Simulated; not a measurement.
# Ag4P4Eu4, a composed functional: a self-consistent calculation at fixed positions

Program: an electronic-structure code (development build), plane waves with its own PAW datasets. The cell is a slab in vacuum. It was generated, and needn't be a real material.

## Input

Lengths are in Å, energies in eV and positions fractional. Keys for the starting density, mixing and convergence are left out.

```yaml
crystal:
  lattice:
    - [8.369546, 0.0, 0.0]
    - [-0.05137, 4.377243, 0.0]
    - [0.0, 0.0, 23.40205039]
  atoms:
    - { symbol: Ag, position: [0.763275, 0.725646, 0.47752528] }
    - { symbol: Ag, position: [0.746145, 0.167884, 0.63678396] }
    - { symbol: Ag, position: [0.247982, 0.752267, 0.36817172] }
    - { symbol: Ag, position: [0.238287, 0.192481, 0.52779985] }
    - { symbol: P, position: [0.249557, 0.721802, 0.47457181] }
    - { symbol: P, position: [0.24182, 0.18795, 0.63392268] }
    - { symbol: P, position: [0.744982, 0.737897, 0.36321604] }
    - { symbol: P, position: [0.751285, 0.192276, 0.5296409] }
    - { symbol: Eu, position: [0.991359, 0.233788, 0.4216217] }
    - { symbol: Eu, position: [0.000426, 0.71074, 0.58408448] }
    - { symbol: Eu, position: [0.50445, 0.232282, 0.41293337] }
    - { symbol: Eu, position: [0.494262, 0.708513, 0.57733349] }
kpoints:
  mp_grid: { grid: [2, 4, 1], shift: [0.0, 0.5, 0.0] }
magnetization:
  spin_polarized: false
scf:
  occupations: { method: fermi_dirac }
  lower_state_search: "off"
hamiltonian:
  pseudopotentials: { kind: paw }
  xc: { exchange: slater, correlation: lda }
efield:
  axis: 3
  dipole_correction: true
basis:
  ecutwfc: 420
```

## Result

- Free energy: -66975.5915 eV per cell, -5581.2993 eV per atom (its zero depends on the PAW datasets)
- Energy extrapolated to zero smearing: -66973.7352 eV per cell
- Valence electrons: 164
- k-points at the start of the run: 4
- Spin: not polarised

Electrons near each atom are the smooth valence density's integral over a sphere (radii in Å: Ag 1.40, P 1.39, Eu 1.40). The spheres may overlap, only waves up to 11 Å⁻¹ are summed, and the values aren't ionic charges.

| Atom | Electrons |
|---|---|
| Ag 1 | 18.23 |
| Ag 2 | 17.99 |
| Ag 3 | 18.02 |
| Ag 4 | 18.26 |
| P 5 | 4.48 |
| P 6 | 4.19 |
| P 7 | 4.12 |
| P 8 | 4.49 |
| Eu 9 | 14.65 |
| Eu 10 | 14.66 |
| Eu 11 | 14.63 |
| Eu 12 | 14.65 |

Long-wave Fourier components of the smooth valence density, as the integral over the cell of the density times exp(-iG·r), in electrons:

| h k l | d, Å | Re | Im |
|---|---|---|---|
| 0 0 1 | 23.402 | -137 | 0.72 |
| 0 0 2 | 11.701 | 71.7 | -0.89 |
| 1 0 0 | 8.369 | 2.75 | 0.65 |
| 1 0 1 | 7.880 | -17.7 | 0.94 |
| 1 0 -1 | 7.880 | 12.0 | -1.26 |
| 0 0 3 | 7.801 | -4.71 | 0.73 |
| 1 0 2 | 6.807 | 19.6 | -1.88 |
| 1 0 -2 | 6.807 | -13.6 | 0.62 |
| 0 0 4 | 5.851 | -33.1 | -1.09 |
| 1 0 3 | 5.706 | -4.78 | 0.48 |
| 1 0 -3 | 5.706 | -1.26 | 0.36 |
| 1 0 4 | 4.795 | -18.7 | 3.41 |
| 1 0 -4 | 4.795 | 24.1 | -0.94 |
| 0 0 5 | 4.680 | 34.5 | 2.54 |

This state isn't known to be the ground state. Spin polarisation was switched off, and a magnetic state may lie much lower.
